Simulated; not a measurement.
# Ga4Na, PBE0: a self-consistent calculation at fixed positions

Program: an electronic-structure code (development build), plane waves with its own PAW datasets. The cell is a crystal's, with a point defect. It was generated, and needn't be a real material.

## Input

Lengths are in Å, energies in eV and positions fractional. Keys for the starting density, mixing and convergence are left out.

```yaml
crystal:
  lattice:
    - [0.020056, 4.286097, 0.022819]
    - [4.272758, 0.020056, 0.034439]
    - [2.10052, 2.122672, -5.681276]
  atoms:
    - { symbol: Ga, position: [0.734103, 0.269212, 0.528856] }
    - { symbol: Ga, position: [0.257346, 0.718051, 0.511624] }
    - { symbol: Ga, position: [0.951552, 0.965612, 0.991828] }
    - { symbol: Ga, position: [0.381963, 0.381662, 0.210513] }
    - { symbol: Na, position: [0.575208, 0.589126, 0.815699] }
kpoints:
  mp_grid: { grid: [3, 3, 2], shift: [0, 0, 0] }
magnetization:
  spin_polarized: false
scf:
  occupations: { method: fermi_dirac }
hamiltonian:
  pseudopotentials: { kind: paw }
  xc: pbe0
basis:
  ecutwfc: 420
```

## Result

The hybrid ran on the mesh above. Its free energy and density were then corrected to a 5×5×3 mesh, by adding the change that a PBE run showed between the two meshes.

- Free energy: -16618.3751 eV per cell, -3323.6750 eV per atom (its zero depends on the PAW datasets)
- Valence electrons: 61
- k-points at the start of the run: 10
- Spin: not polarised

Electrons near each atom are the smooth valence density's integral over a sphere (radii in Å: Ga 1.40, Na 1.40). The spheres may overlap, only waves up to 11 Å⁻¹ are summed, and the values aren't ionic charges.

| Atom | Electrons |
|---|---|
| Ga 1 | 11.84 |
| Ga 2 | 11.84 |
| Ga 3 | 11.60 |
| Ga 4 | 11.91 |
| Na 5 | 8.69 |

Long-wave Fourier components of the smooth valence density, as its integral over the cell times exp(-iG·r), in electrons:

| h k l | d, Å | Re | Im |
|---|---|---|---|
| 0 0 1 | 5.709 | -5.31 | -0.31 |
| 1 0 0 | 4.026 | -5.89 | -0.60 |
| 0 1 0 | 4.022 | -7.12 | -1.03 |
| 1 0 1 | 3.999 | -4.30 | 4.59 |
| 0 1 1 | 3.980 | -0.43 | 3.83 |
| 1 1 1 | 3.040 | 5.25 | 8.29 |
| 1 -1 0 | 3.012 | 7.05 | 1.59 |
| 0 1 -1 | 2.865 | 15.7 | 0.44 |
| 1 0 -1 | 2.861 | 15.3 | 1.27 |
| 0 0 2 | 2.855 | 13.6 | -3.01 |
| 1 0 2 | 2.831 | 13.2 | 5.43 |
| 0 1 2 | 2.820 | 7.69 | 5.68 |
| 1 1 0 | 2.704 | 28.3 | 8.41 |
| 1 -1 1 | 2.668 | 28.9 | -3.40 |

This state isn't known to be the ground state.
